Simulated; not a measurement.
# Rb4BP, HSE06: a self-consistent calculation at fixed positions

Program: an electronic-structure code (development build), plane waves with its own PAW datasets. The cell is a known structure type with other elements put in, at an estimated volume. It was generated, and needn't be a real material.

## Input

Lengths are in Å, energies in eV and positions fractional. Keys for the starting density, mixing and convergence are left out.

```yaml
crystal:
  lattice:
    - [0.0, 6.385087, 0.0]
    - [6.810759, 0.0, 0.0]
    - [3.40538, 3.192543, -5.497255]
  atoms:
    - { symbol: Rb, position: [0.405, 0.315, 0.77] }
    - { symbol: Rb, position: [0.825, 0.915, 0.77] }
    - { symbol: Rb, position: [0.595, 0.085, 0.23] }
    - { symbol: Rb, position: [0.175, 0.685, 0.23] }
    - { symbol: B, position: [0.5, 0.0, 0.0] }
    - { symbol: P, position: [0.0, 0.0, 0.0] }
kpoints:
  mp_grid: { grid: [2, 2, 2], shift: [0, 0, 0] }
magnetization:
  spin_polarized: false
scf:
  occupations: { method: methfessel_paxton, width: 0.1411 }
hamiltonian:
  pseudopotentials: { kind: paw }
  xc: hse06
basis:
  ecutwfc: 420
```

## Result

The hybrid ran on the mesh above. Its free energy and density were then corrected to a 3×3×4 mesh, by adding the change that a PBE run showed between the two meshes.

- Free energy: -13979.2595 eV per cell, -2329.8766 eV per atom (its zero depends on the PAW datasets)
- Valence electrons: 44
- k-points at the start of the run: 5
- Spin: not polarised

Electrons near each atom are the smooth valence density's integral over a sphere (radii in Å: Rb 1.40, B 1.15, P 1.39). The spheres may overlap, only waves up to 11 Å⁻¹ are summed, and the values aren't ionic charges.

| Atom | Electrons |
|---|---|
| Rb 1 | 7.67 |
| Rb 2 | 7.67 |
| Rb 3 | 7.67 |
| Rb 4 | 7.67 |
| B 5 | 2.59 |
| P 6 | 4.55 |

Long-wave Fourier components of the smooth valence density, as its integral over the cell times exp(-iG·r), in electrons:

| h k l | d, Å | Re | Im |
|---|---|---|---|
| 0 1 0 | 5.790 | 13.4 | 0.00 |
| 0 1 1 | 5.790 | 13.4 | 0.00 |
| 1 0 0 | 5.521 | -3.48 | 0.00 |
| 1 0 1 | 5.521 | -3.48 | 0.00 |
| 0 0 1 | 5.497 | 9.95 | 0.00 |
| 1 1 1 | 4.658 | -0.63 | 0.00 |
| 1 -1 0 | 4.658 | -0.63 | 0.00 |
| 1 1 2 | 3.554 | 0.52 | -18.3 |
| 1 -1 -1 | 3.554 | 0.52 | -18.3 |
| 1 1 0 | 3.554 | 0.52 | 18.3 |
| 1 -1 1 | 3.554 | 0.52 | 18.3 |
| 0 2 1 | 3.405 | -11.9 | 0.00 |
| 0 1 2 | 3.227 | 0.48 | 0.00 |
| 0 1 -1 | 3.227 | 0.48 | 0.00 |

This state isn't known to be the ground state.
